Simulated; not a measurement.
# EuGeAu4Li2, PBE: a self-consistent calculation at fixed positions

Program: an electronic-structure code (development build), plane waves with its own PAW datasets. The cell is a known structure type with other elements put in, at an estimated volume. It was generated, and needn't be a real material.

## Input

Lengths are in Å, energies in eV and positions fractional. Keys for the starting density, mixing and convergence are left out.

```yaml
crystal:
  lattice:
    - [-3.24044521, 3.24044521, 3.81048263]
    - [3.24044521, -3.24044521, 3.81048263]
    - [3.24044521, 3.24044521, -3.81048263]
  atoms:
    - { symbol: Eu, position: [0.0, 0.0, 0.0] }
    - { symbol: Ge, position: [0.5, 0.5, 0.0] }
    - { symbol: Au, position: [0.46722, 0.46722, 0.60724] }
    - { symbol: Au, position: [0.53278, 0.14002, 0.0] }
    - { symbol: Au, position: [0.85998, 0.85998, 0.39276] }
    - { symbol: Au, position: [0.14002, 0.53278, 0.0] }
    - { symbol: Li, position: [0.75, 0.25, 0.5] }
    - { symbol: Li, position: [0.25, 0.75, 0.5] }
kpoints:
  mp_grid: { grid: [4, 4, 4], shift: [0.0, 0.0, 0.0] }
magnetization:
  spin_polarized: true
scf:
  occupations: { method: fermi_dirac }
hamiltonian:
  pseudopotentials: { kind: paw }
  xc: pbe
basis:
  ecutwfc: 420
```

## Result

- Free energy: -66067.5889 eV per cell, -8258.4486 eV per atom (its zero depends on the PAW datasets)
- Energy extrapolated to zero smearing: -66067.4807 eV per cell
- Valence electrons: 113
- k-points at the start of the run: 13
- Spin: collinear
- Total spin moment of the cell: about 7.0 μB

Electrons near each atom are the smooth valence density's integral over a sphere (radii in Å: Eu 1.40, Ge 1.40, Au 1.40, Li 1.40). The spheres may overlap, only waves up to 11 Å⁻¹ are summed, and the values aren't ionic charges. The spin moments are the program's own, from other spheres that don't overlap.

| Atom | Electrons | Spin moment, μB |
|---|---|---|
| Eu 1 | 14.81 | 6.68 |
| Ge 2 | 14.39 | 0.01 |
| Au 3 | 18.06 | 0.00 |
| Au 4 | 18.06 | 0.00 |
| Au 5 | 18.06 | 0.00 |
| Au 6 | 18.06 | 0.00 |
| Li 7 | 3.22 | 0.00 |
| Li 8 | 3.22 | 0.00 |

Long-wave Fourier components of the smooth valence density, as its integral over the cell times exp(-iG·r), in electrons:

| h k l | d, Å | Re | Im |
|---|---|---|---|
| 0 1 0 | 4.937 | -9.36 | 0.00 |
| 0 1 -1 | 4.937 | -9.36 | 0.00 |
| 1 0 0 | 4.937 | -9.36 | 0.00 |
| 1 0 -1 | 4.937 | -9.36 | 0.00 |
| 1 -1 0 | 4.583 | 26.5 | 0.00 |
| 0 0 1 | 4.583 | 26.5 | 0.00 |
| 1 1 -1 | 3.811 | -7.83 | 0.00 |
| 1 -1 -1 | 3.240 | -14.7 | 0.00 |
| 1 -1 1 | 3.240 | -14.7 | 0.00 |
| 2 0 -1 | 2.930 | 20.3 | -36.1 |
| 0 2 -1 | 2.930 | 20.3 | -36.1 |
| 1 1 0 | 2.930 | 20.3 | 36.1 |
| 1 1 -2 | 2.930 | 20.3 | 36.1 |
| 0 1 1 | 2.709 | 5.43 | -21.4 |

This state isn't known to be the ground state.
